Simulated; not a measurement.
# Ce2Cs2Tl2Se6, a composed functional: a self-consistent calculation at fixed positions

Program: an electronic-structure code (development build), plane waves with its own PAW datasets. The cell is a known structure type with other elements put in, at an estimated volume. It was generated, and needn't be a real material.

## Input

Lengths are in Å, energies in eV and positions fractional. Keys for the starting density, mixing and convergence are left out.

```yaml
crystal:
  lattice:
    - [4.387045, 0.0, 0.0]
    - [2.193523, -7.930342, 0.0]
    - [0.0, 0.0, -11.429927]
  atoms:
    - { symbol: Ce, position: [0.0, 0.0, 0.0] }
    - { symbol: Ce, position: [0.0, 0.0, 0.5] }
    - { symbol: Cs, position: [0.74229, 0.51542, 0.75] }
    - { symbol: Cs, position: [0.25771, 0.48458, 0.25] }
    - { symbol: Tl, position: [0.46007, 0.07986, 0.75] }
    - { symbol: Tl, position: [0.53993, 0.92014, 0.25] }
    - { symbol: Se, position: [0.06055, 0.8789, 0.75] }
    - { symbol: Se, position: [0.93945, 0.1211, 0.25] }
    - { symbol: Se, position: [0.37708, 0.24584, 0.94766] }
    - { symbol: Se, position: [0.62292, 0.75416, 0.44766] }
    - { symbol: Se, position: [0.62292, 0.75416, 0.05234] }
    - { symbol: Se, position: [0.37708, 0.24584, 0.55234] }
kpoints:
  mp_grid: { grid: [4, 3, 2], shift: [0.5, 0.5, 0.0] }
magnetization:
  spin_polarized: false
scf:
  occupations: { method: fermi_dirac }
  lower_state_search: "off"
hamiltonian:
  pseudopotentials: { kind: paw }
  xc:
    exchange: { pbe: { weight: 1.0, kappa: 0.453, mu: 0.2733 } }
    correlation: pbe
basis:
  ecutwfc: 420
```

## Result

- Free energy: -80542.6437 eV per cell, -6711.8870 eV per atom (its zero depends on the PAW datasets)
- Energy extrapolated to zero smearing: -80542.2686 eV per cell
- Valence electrons: 164
- k-points at the start of the run: 12
- Spin: not polarised

Electrons near each atom are the smooth valence density's integral over a sphere (radii in Å: Ce 1.40, Cs 1.40, Tl 1.40, Se 1.40). The spheres may overlap, only waves up to 11 Å⁻¹ are summed, and the values aren't ionic charges.

| Atom | Electrons |
|---|---|
| Ce 1 | 9.30 |
| Ce 2 | 9.30 |
| Cs 3 | 6.69 |
| Cs 4 | 6.69 |
| Tl 5 | 11.48 |
| Tl 6 | 11.48 |
| Se 7 | 15.11 |
| Se 8 | 15.11 |
| Se 9 | 15.06 |
| Se 10 | 15.06 |
| Se 11 | 15.06 |
| Se 12 | 15.06 |

Long-wave Fourier components of the smooth valence density, as its integral over the cell times exp(-iG·r), in electrons:

| h k l | d, Å | Re | Im |
|---|---|---|---|
| 0 1 0 | 7.930 | 49.3 | 0.00 |
| 0 1 1 | 6.516 | 8.08 | 0.00 |
| 0 1 -1 | 6.516 | -8.08 | 0.00 |
| 0 0 2 | 5.715 | 0.52 | 0.00 |
| 0 1 2 | 4.636 | -9.30 | 0.00 |
| 0 1 -2 | 4.636 | -9.30 | 0.00 |
| 1 0 0 | 4.228 | -17.4 | 0.00 |
| 1 1 0 | 4.228 | -17.4 | 0.00 |
| 1 1 1 | 3.966 | -16.0 | 0.00 |
| 1 1 -1 | 3.966 | 16.0 | 0.00 |
| 1 0 1 | 3.966 | 16.0 | 0.00 |
| 1 0 -1 | 3.966 | -16.0 | 0.00 |
| 0 2 0 | 3.965 | -17.7 | 0.00 |
| 0 2 1 | 3.746 | -8.09 | 0.00 |

This state isn't known to be the ground state.
